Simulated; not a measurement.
# V2Cu2Li2O8, r2SCAN: a self-consistent calculation at fixed positions

Program: an electronic-structure code (development build), plane waves with its own PAW datasets. The cell is disordered. It was generated, and needn't be a real material.

## Input

Lengths are in Å, energies in eV and positions fractional. Keys for the starting density, mixing and convergence are left out.

```yaml
crystal:
  lattice:
    - [4.613728, -0.301341, -0.18593]
    - [0.766093, 6.414956, -1.856781]
    - [0.004345, 0.336134, 4.914668]
  atoms:
    - { symbol: V, position: [0.494052, 0.637071, 0.202863] }
    - { symbol: V, position: [0.996241, 0.43087, 0.96327] }
    - { symbol: Cu, position: [0.851072, 0.082235, 0.535456] }
    - { symbol: Cu, position: [0.360745, 0.980775, 0.568162] }
    - { symbol: Li, position: [0.48275, 0.371178, 0.68625] }
    - { symbol: Li, position: [0.813074, 0.914594, 0.998331] }
    - { symbol: O, position: [0.38056, 0.074407, 0.144096] }
    - { symbol: O, position: [0.034607, 0.176791, 0.201055] }
    - { symbol: O, position: [0.047838, 0.760189, 0.368574] }
    - { symbol: O, position: [0.746719, 0.605376, 0.632009] }
    - { symbol: O, position: [0.668752, 0.322607, 0.259726] }
    - { symbol: O, position: [0.336135, 0.846004, 0.914863] }
    - { symbol: O, position: [0.958571, 0.379208, 0.489173] }
    - { symbol: O, position: [0.07624, 0.714067, 0.700906] }
kpoints:
  mp_grid: { grid: [4, 3, 4], shift: [0.0, 0.0, 0.5] }
magnetization:
  spin_polarized: false
scf:
  occupations: { method: gaussian, width: 0.1052 }
  lower_state_search: "off"
hamiltonian:
  pseudopotentials: { kind: paw }
  xc: r2scan
basis:
  ecutwfc: 500
```

## Result

- Free energy: -24028.3271 eV per cell, -1716.3091 eV per atom (its zero depends on the PAW datasets)
- Energy extrapolated to zero smearing: -24028.2991 eV per cell
- Valence electrons: 118
- k-points at the start of the run: 24
- Spin: not polarised

Electrons near each atom are the smooth valence density's integral over a sphere (radii in Å: V 1.40, Cu 1.40, Li 1.40, O 0.95). The spheres may overlap, only waves up to 11 Å⁻¹ are summed, and the values aren't ionic charges.

| Atom | Electrons |
|---|---|
| V 1 | 11.76 |
| V 2 | 11.74 |
| Cu 3 | 18.55 |
| Cu 4 | 18.48 |
| Li 5 | 2.90 |
| Li 6 | 2.87 |
| O 7 | 5.41 |
| O 8 | 5.50 |
| O 9 | 5.50 |
| O 10 | 5.49 |
| O 11 | 5.48 |
| O 12 | 5.53 |
| O 13 | 5.49 |
| O 14 | 5.46 |

Long-wave Fourier components of the smooth valence density, as its integral over the cell times exp(-iG·r), in electrons:

| h k l | d, Å | Re | Im |
|---|---|---|---|
| 0 1 0 | 6.562 | 14.4 | -0.60 |
| 0 0 1 | 4.814 | -21.9 | -1.79 |
| 1 0 0 | 4.616 | 8.28 | 0.43 |
| 0 1 -1 | 4.336 | -18.9 | -3.32 |
| 1 1 0 | 3.877 | 5.80 | -23.4 |
| 1 -1 0 | 3.682 | -20.7 | 0.90 |
| 0 1 1 | 3.545 | -28.6 | 9.69 |
| 1 0 -1 | 3.385 | -5.76 | -14.4 |
| 0 2 0 | 3.281 | 15.9 | -8.48 |
| 1 0 1 | 3.281 | -1.44 | -1.75 |
| 1 1 -1 | 3.267 | -6.61 | 7.54 |
| 1 -1 1 | 3.063 | 9.42 | -5.99 |
| 0 2 -1 | 3.019 | -2.97 | 0.07 |
| 1 1 1 | 2.821 | -13.3 | -11.0 |

This state isn't known to be the ground state.
